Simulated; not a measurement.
# RbCd4As3, RPBE: a self-consistent calculation at fixed positions

Program: an electronic-structure code (development build), plane waves with its own PAW datasets. The cell is strained, with displaced atoms. It was generated, and needn't be a real material.

## Input

Lengths are in Å, energies in eV and positions fractional. Keys for the starting density, mixing and convergence are left out.

```yaml
crystal:
  lattice:
    - [4.393378, 0.025093, 0.021583]
    - [-2.174958, 3.788699, -0.076652]
    - [-2.13005, 1.045256, 11.981467]
  atoms:
    - { symbol: Rb, position: [0.548396, 0.539044, 0.516368] }
    - { symbol: Cd, position: [0.073418, 0.92872, 0.242086] }
    - { symbol: Cd, position: [0.896413, 0.127125, 0.737101] }
    - { symbol: Cd, position: [0.303661, 0.741044, 0.933063] }
    - { symbol: Cd, position: [0.716189, 0.353397, 0.112158] }
    - { symbol: As, position: [0.261682, 0.868904, 0.692538] }
    - { symbol: As, position: [0.761497, 0.219754, 0.295842] }
    - { symbol: As, position: [0.013979, 0.00086, 0.99137] }
kpoints:
  mp_grid: { grid: [5, 5, 2], shift: [0.0, 0.5, 0.0] }
magnetization:
  spin_polarized: false
scf:
  occupations: { method: fermi_dirac }
  lower_state_search: "off"
hamiltonian:
  pseudopotentials: { kind: paw }
  xc: rpbe
basis:
  ecutwfc: 420
```

## Result

- Free energy: -50910.3559 eV per cell, -6363.7945 eV per atom (its zero depends on the PAW datasets)
- Energy extrapolated to zero smearing: -50910.3524 eV per cell
- Valence electrons: 134
- k-points at the start of the run: 26
- Spin: not polarised

Electrons near each atom are the smooth valence density's integral over a sphere (radii in Å: Rb 1.40, Cd 1.40, As 1.40). The spheres may overlap, only waves up to 11 Å⁻¹ are summed, and the values aren't ionic charges.

| Atom | Electrons |
|---|---|
| Rb 1 | 7.50 |
| Cd 2 | 18.89 |
| Cd 3 | 18.87 |
| Cd 4 | 18.86 |
| Cd 5 | 18.98 |
| As 6 | 14.23 |
| As 7 | 14.42 |
| As 8 | 14.26 |

Long-wave Fourier components of the smooth valence density, as its integral over the cell times exp(-iG·r), in electrons:

| h k l | d, Å | Re | Im |
|---|---|---|---|
| 0 0 1 | 12.008 | 28.7 | -3.33 |
| 0 0 2 | 6.004 | -21.8 | -10.5 |
| 0 0 3 | 4.003 | 24.0 | 7.57 |
| 1 0 0 | 3.798 | 24.0 | 3.53 |
| 0 1 0 | 3.792 | 30.8 | -2.83 |
| 1 -1 -1 | 3.753 | 19.7 | -0.81 |
| 1 0 -1 | 3.746 | -12.0 | -1.62 |
| 1 -1 0 | 3.723 | -16.1 | -8.09 |
| 0 1 1 | 3.692 | -10.1 | 12.5 |
| 0 1 -1 | 3.545 | 20.0 | -2.95 |
| 1 0 1 | 3.508 | 29.2 | -7.37 |
| 1 -1 -2 | 3.457 | 29.9 | 2.46 |
| 1 0 -2 | 3.389 | -33.9 | -8.93 |
| 1 -1 1 | 3.387 | -32.9 | -7.36 |

This state isn't known to be the ground state.
